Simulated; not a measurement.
# K2C8B2, a composed functional +U: a self-consistent calculation at fixed positions

Program: an electronic-structure code (development build), plane waves with its own PAW datasets. The cell is a known structure type with other elements put in, at an estimated volume. It was generated, and needn't be a real material.

## Input

Lengths are in Å, energies in eV and positions fractional. Keys for the starting density, mixing and convergence are left out.

```yaml
crystal:
  lattice:
    - [4.719874, 0.0, 0.0]
    - [0.0, 4.719874, 0.0]
    - [0.0, 0.0, 6.62159]
  atoms:
    - { symbol: K, position: [0.75, 0.25, 0.25] }
    - { symbol: K, position: [0.25, 0.75, 0.75] }
    - { symbol: C, position: [0.25, 0.54, 0.144] }
    - { symbol: C, position: [0.96, 0.25, 0.644] }
    - { symbol: C, position: [0.25, 0.96, 0.144] }
    - { symbol: C, position: [0.54, 0.25, 0.644] }
    - { symbol: C, position: [0.75, 0.46, 0.856] }
    - { symbol: C, position: [0.46, 0.75, 0.356] }
    - { symbol: C, position: [0.75, 0.04, 0.856] }
    - { symbol: C, position: [0.04, 0.75, 0.356] }
    - { symbol: B, position: [0.75, 0.25, 0.75] }
    - { symbol: B, position: [0.25, 0.75, 0.25] }
kpoints:
  mp_grid: { grid: [4, 4, 3], shift: [0.0, 0.0, 0.0] }
magnetization:
  spin_polarized: false
scf:
  occupations: { method: fermi_dirac }
  lower_state_search: "off"
hamiltonian:
  pseudopotentials: { kind: paw }
  xc: { exchange: { rpw86: 0.82, rpbe: 0.18 }, correlation: lyp }
  hubbard:
    projectors: all-electron-ortho-atomic
    sites: [{ species: C, l: p, u_eff: 5.93 }]
basis:
  ecutwfc: 420
```

## Result

- Free energy: -5378.7467 eV per cell, -448.2289 eV per atom (its zero depends on the PAW datasets)
- Energy extrapolated to zero smearing: -5378.7425 eV per cell
- Valence electrons: 56
- k-points at the start of the run: 12
- Spin: not polarised

Electrons near each atom are the smooth valence density's integral over a sphere (radii in Å: K 1.40, C 1.06, B 1.15). The spheres may overlap, only waves up to 11 Å⁻¹ are summed, and the values aren't ionic charges.

| Atom | Electrons |
|---|---|
| K 1 | 7.99 |
| K 2 | 7.99 |
| C 3 | 4.01 |
| C 4 | 4.01 |
| C 5 | 4.01 |
| C 6 | 4.01 |
| C 7 | 4.01 |
| C 8 | 4.01 |
| C 9 | 4.01 |
| C 10 | 4.01 |
| B 11 | 7.15 |
| B 12 | 7.15 |

Eigenvalues of the Hubbard occupation matrices (for one spin):

- C 3 2p: 0.33 0.33 0.68
- C 4 2p: 0.33 0.33 0.68
- C 5 2p: 0.33 0.33 0.68
- C 6 2p: 0.33 0.33 0.68
- C 7 2p: 0.33 0.33 0.68
- C 8 2p: 0.33 0.33 0.68
- C 9 2p: 0.33 0.33 0.68
- C 10 2p: 0.33 0.33 0.68

Long-wave Fourier components of the smooth valence density, as its integral over the cell times exp(-iG·r), in electrons:

| h k l | d, Å | Re | Im |
|---|---|---|---|
| 0 1 1 | 3.843 | 2.73 | 0.00 |
| 0 1 -1 | 3.843 | -2.73 | 0.00 |
| 1 0 1 | 3.843 | -2.73 | 0.00 |
| 1 0 -1 | 3.843 | 2.73 | 0.00 |
| 1 1 0 | 3.337 | 19.2 | 0.00 |
| 1 -1 0 | 3.337 | -19.2 | 0.00 |
| 0 0 2 | 3.311 | -18.6 | 0.00 |
| 0 1 2 | 2.711 | -6.58 | 0.00 |
| 0 1 -2 | 2.711 | 6.58 | 0.00 |
| 1 0 2 | 2.711 | -6.58 | 0.00 |
| 1 0 -2 | 2.711 | 6.58 | 0.00 |
| 0 2 0 | 2.360 | -11.2 | 0.00 |
| 2 0 0 | 2.360 | -11.2 | 0.00 |
| 1 1 2 | 2.350 | -11.2 | 0.00 |

This state isn't known to be the ground state.
